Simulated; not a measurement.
# O4Ta4N4, r2SCAN with spin-orbit coupling: a self-consistent calculation at fixed positions

Program: an electronic-structure code (development build), plane waves with its own PAW datasets. The cell matches entry 1525454 of the Crystallography Open Database, at 1.026 times its volume per atom.

## Input

Lengths are in Å, energies in eV and positions fractional. Keys for the starting density, mixing and convergence are left out.

```yaml
crystal:
  lattice:
    - [5.010497, 0.0, 0.0]
    - [0.0, 5.080087, 0.0]
    - [-0.868496, 0.0, 5.156727]
  atoms:
    - { symbol: O, position: [0.065, 0.3331, 0.3439] }
    - { symbol: O, position: [0.935, 0.8331, 0.1561] }
    - { symbol: O, position: [0.935, 0.6669, 0.6561] }
    - { symbol: O, position: [0.065, 0.1669, 0.8439] }
    - { symbol: Ta, position: [0.2921, 0.044, 0.215] }
    - { symbol: Ta, position: [0.7079, 0.544, 0.285] }
    - { symbol: Ta, position: [0.7079, 0.956, 0.785] }
    - { symbol: Ta, position: [0.2921, 0.456, 0.715] }
    - { symbol: "N", position: [0.4425, 0.7529, 0.4819] }
    - { symbol: "N", position: [0.5575, 0.2529, 0.0181] }
    - { symbol: "N", position: [0.5575, 0.2471, 0.5181] }
    - { symbol: "N", position: [0.4425, 0.7471, 0.9819] }
kpoints:
  mp_grid: { grid: [4, 4, 4], shift: [0.0, 0.0, 0.0] }
magnetization:
  noncollinear: true
  spin_orbit: true
scf:
  occupations: { method: fermi_dirac }
hamiltonian:
  pseudopotentials: { kind: paw_fr }
  xc: r2scan
basis:
  ecutwfc: 500
```

## Result

- Free energy: -43510.6360 eV per cell, -3625.8863 eV per atom (its zero depends on the PAW datasets)
- Energy extrapolated to zero smearing: -43510.6360 eV per cell
- Valence electrons: 96
- k-points at the start of the run: 30
- Spin: spinor wavefunctions, with every site's spin moment under 0.01 μB

Electrons near each atom are the smooth valence density's integral over a sphere (radii in Å: O 0.95, Ta 1.40, N 1.02). The spheres may overlap, only waves up to 11 Å⁻¹ are summed, and the values aren't ionic charges.

| Atom | Electrons |
|---|---|
| O 1 | 5.82 |
| O 2 | 5.82 |
| O 3 | 5.82 |
| O 4 | 5.82 |
| Ta 5 | 11.51 |
| Ta 6 | 11.51 |
| Ta 7 | 11.51 |
| Ta 8 | 11.51 |
| N 9 | 5.14 |
| N 10 | 5.14 |
| N 11 | 5.14 |
| N 12 | 5.14 |

Long-wave Fourier components of the smooth valence density, as its integral over the cell times exp(-iG·r), in electrons:

| h k l | d, Å | Re | Im |
|---|---|---|---|
| 1 0 0 | 4.941 | -6.68 | 0.00 |
| 0 1 1 | 3.619 | 11.7 | 0.00 |
| 0 1 -1 | 3.619 | 11.7 | 0.00 |
| 1 1 0 | 3.542 | -9.12 | 0.00 |
| 1 -1 0 | 3.542 | 9.12 | 0.00 |
| 1 1 -1 | 3.097 | 24.5 | 0.00 |
| 1 -1 -1 | 3.097 | 24.5 | 0.00 |
| 1 1 1 | 2.770 | -15.1 | 0.00 |
| 1 -1 1 | 2.770 | -15.1 | 0.00 |
| 0 0 2 | 2.578 | -13.5 | 0.00 |
| 0 2 0 | 2.540 | -2.51 | 0.00 |
| 2 0 0 | 2.470 | 2.18 | 0.00 |
| 1 0 -2 | 2.459 | -9.83 | 0.00 |
| 0 1 2 | 2.299 | 7.14 | 0.00 |

This state isn't known to be the ground state.
